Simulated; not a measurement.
# Sr4Bi4Zn2, BLYP: a self-consistent calculation at fixed positions

Program: an electronic-structure code (development build), plane waves with its own PAW datasets. The cell is a known structure type with other elements put in, then strained and with its atoms displaced. It was generated, and needn't be a real material.

## Input

Lengths are in Å, energies in eV and positions fractional. Keys for the starting density, mixing and convergence are left out.

```yaml
crystal:
  lattice:
    - [0.078847, -0.002159, 7.126817]
    - [7.181031, -3.640926, 3.644182]
    - [7.076385, 3.590163, -3.484852]
  atoms:
    - { symbol: Sr, position: [0.315376, 0.079245, 0.69075] }
    - { symbol: Sr, position: [0.711759, 0.962622, 0.368163] }
    - { symbol: Sr, position: [0.274191, 0.648804, 0.162534] }
    - { symbol: Sr, position: [0.775489, 0.358479, 0.942927] }
    - { symbol: Bi, position: [0.280709, 0.831958, 0.358898] }
    - { symbol: Bi, position: [0.705431, 0.185879, 0.55834] }
    - { symbol: Bi, position: [0.179876, 0.409974, 0.816128] }
    - { symbol: Bi, position: [0.83916, 0.618951, 0.174528] }
    - { symbol: Zn, position: [0.268208, 0.437326, 0.539733] }
    - { symbol: Zn, position: [0.710274, 0.533124, 0.497066] }
kpoints:
  mp_grid: { grid: [4, 3, 3], shift: [0.0, 0.5, 0.5] }
magnetization:
  spin_polarized: false
scf:
  occupations: { method: fermi_dirac }
  lower_state_search: "off"
hamiltonian:
  pseudopotentials: { kind: paw }
  xc: blyp
basis:
  ecutwfc: 420
```

## Result

- Free energy: -70588.9513 eV per cell, -7058.8951 eV per atom (its zero depends on the PAW datasets)
- Energy extrapolated to zero smearing: -70588.9404 eV per cell
- Valence electrons: 124
- k-points at the start of the run: 19
- Spin: not polarised

Electrons near each atom are the smooth valence density's integral over a sphere (radii in Å: Sr 1.40, Bi 1.40, Zn 1.40). The spheres may overlap, only waves up to 11 Å⁻¹ are summed, and the values aren't ionic charges.

| Atom | Electrons |
|---|---|
| Sr 1 | 8.01 |
| Sr 2 | 8.01 |
| Sr 3 | 8.22 |
| Sr 4 | 7.94 |
| Bi 5 | 13.15 |
| Bi 6 | 13.04 |
| Bi 7 | 13.01 |
| Bi 8 | 13.02 |
| Zn 9 | 11.33 |
| Zn 10 | 11.37 |

Long-wave Fourier components of the smooth valence density, as its integral over the cell times exp(-iG·r), in electrons:

| h k l | d, Å | Re | Im |
|---|---|---|---|
| 0 1 1 | 7.127 | 29.4 | 0.98 |
| 0 1 0 | 6.466 | -24.8 | -2.37 |
| 1 1 0 | 6.431 | -3.70 | 2.88 |
| 0 0 1 | 6.429 | -27.3 | -5.12 |
| 1 0 -1 | 6.318 | 5.16 | -1.96 |
| 1 1 -1 | 5.076 | -2.82 | 3.81 |
| 1 0 0 | 5.073 | -2.47 | -0.91 |
| 1 2 0 | 4.176 | 24.9 | 1.96 |
| 1 1 1 | 4.154 | -14.5 | -14.2 |
| 1 -1 -1 | 4.112 | 10.0 | -8.64 |
| 1 0 -2 | 4.094 | -15.0 | 21.9 |
| 1 2 1 | 3.994 | -8.48 | -5.30 |
| 0 2 1 | 3.984 | -20.2 | 6.63 |
| 0 1 2 | 3.958 | -13.5 | -5.29 |

This state isn't known to be the ground state.
